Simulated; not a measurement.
# Ge2BaAl2CuCl2Ca2O2, a composed functional: a self-consistent calculation at fixed positions

Program: an electronic-structure code (development build), plane waves with its own PAW datasets. The cell is a stack of two films. It was generated, and needn't be a real material.

## Input

Lengths are in Å, energies in eV and positions fractional. Keys for the starting density, mixing and convergence are left out.

```yaml
crystal:
  lattice:
    - [3.885793, 0.071372, 0.021048]
    - [1.811679, -7.408612, -0.231114]
    - [0.044641, 0.278761, 8.517208]
  atoms:
    - { symbol: Ge, position: [0.314891, 0.086311, 0.403807] }
    - { symbol: Ge, position: [0.650818, 0.399152, 0.068784] }
    - { symbol: Ba, position: [0.952568, 0.749378, 0.22916] }
    - { symbol: Al, position: [0.690723, 0.305527, 0.342978] }
    - { symbol: Al, position: [0.233841, 0.209593, 0.1192] }
    - { symbol: Cu, position: [0.809889, 0.742102, 0.805981] }
    - { symbol: Cl, position: [0.617354, 0.085543, 0.739066] }
    - { symbol: Cl, position: [0.962163, 0.399651, 0.894572] }
    - { symbol: Ca, position: [0.433737, 0.481784, 0.647862] }
    - { symbol: Ca, position: [0.239346, 0.862539, 0.54633] }
    - { symbol: O, position: [0.839228, 0.674566, 0.59923] }
    - { symbol: O, position: [0.306171, 0.734534, 0.810864] }
kpoints:
  mp_grid: { grid: [5, 3, 2], shift: [0.0, 0.0, 0.0] }
magnetization:
  spin_polarized: true
scf:
  occupations: { method: fermi_dirac, width: 0.1042 }
hamiltonian:
  pseudopotentials: { kind: paw }
  xc: { exchange: { rpw86: 0.51, slater: 0.49 }, correlation: pbesol }
total_charge: 1
basis:
  ecutwfc: 420
```

## Result

- Free energy: -28899.6844 eV per cell, -2408.3070 eV per atom (its zero depends on the PAW datasets)
- Energy extrapolated to zero smearing: -28899.6012 eV per cell
- Valence electrons: 108
- k-points at the start of the run: 16
- Spin: collinear, with every site's spin moment under 0.01 μB

Electrons near each atom are the smooth valence density's integral over a sphere (radii in Å: Ge 1.40, Ba 1.40, Al 1.40, Cu 1.40, Cl 1.28, Ca 1.40, O 0.95). The spheres may overlap, only waves up to 11 Å⁻¹ are summed, and the values aren't ionic charges.

| Atom | Electrons |
|---|---|
| Ge 1 | 13.13 |
| Ge 2 | 13.70 |
| Ba 3 | 7.31 |
| Al 4 | 2.07 |
| Al 5 | 2.11 |
| Cu 6 | 19.15 |
| Cl 7 | 6.14 |
| Cl 8 | 6.54 |
| Ca 9 | 8.55 |
| Ca 10 | 8.81 |
| O 11 | 5.61 |
| O 12 | 5.57 |

Long-wave Fourier components of the smooth valence density, as its integral over the cell times exp(-iG·r), in electrons:

| h k l | d, Å | Re | Im |
|---|---|---|---|
| 0 0 1 | 8.503 | -3.17 | 21.1 |
| 0 1 0 | 7.429 | -6.19 | 17.0 |
| 0 1 -1 | 5.784 | 3.17 | 2.52 |
| 0 1 1 | 5.423 | -42.5 | -11.5 |
| 0 0 2 | 4.252 | -8.90 | 3.08 |
| 0 1 -2 | 3.798 | 2.30 | -34.8 |
| 1 0 0 | 3.791 | -4.37 | 9.17 |
| 1 1 0 | 3.725 | -8.00 | -0.98 |
| 0 2 0 | 3.714 | -12.6 | 2.28 |
| 0 1 2 | 3.591 | -5.06 | -2.04 |
| 1 0 1 | 3.495 | -7.46 | 23.9 |
| 0 2 -1 | 3.488 | -10.8 | 27.0 |
| 1 0 -1 | 3.430 | 15.7 | 21.3 |
| 1 1 -1 | 3.422 | 13.9 | 9.66 |

This state isn't known to be the ground state.
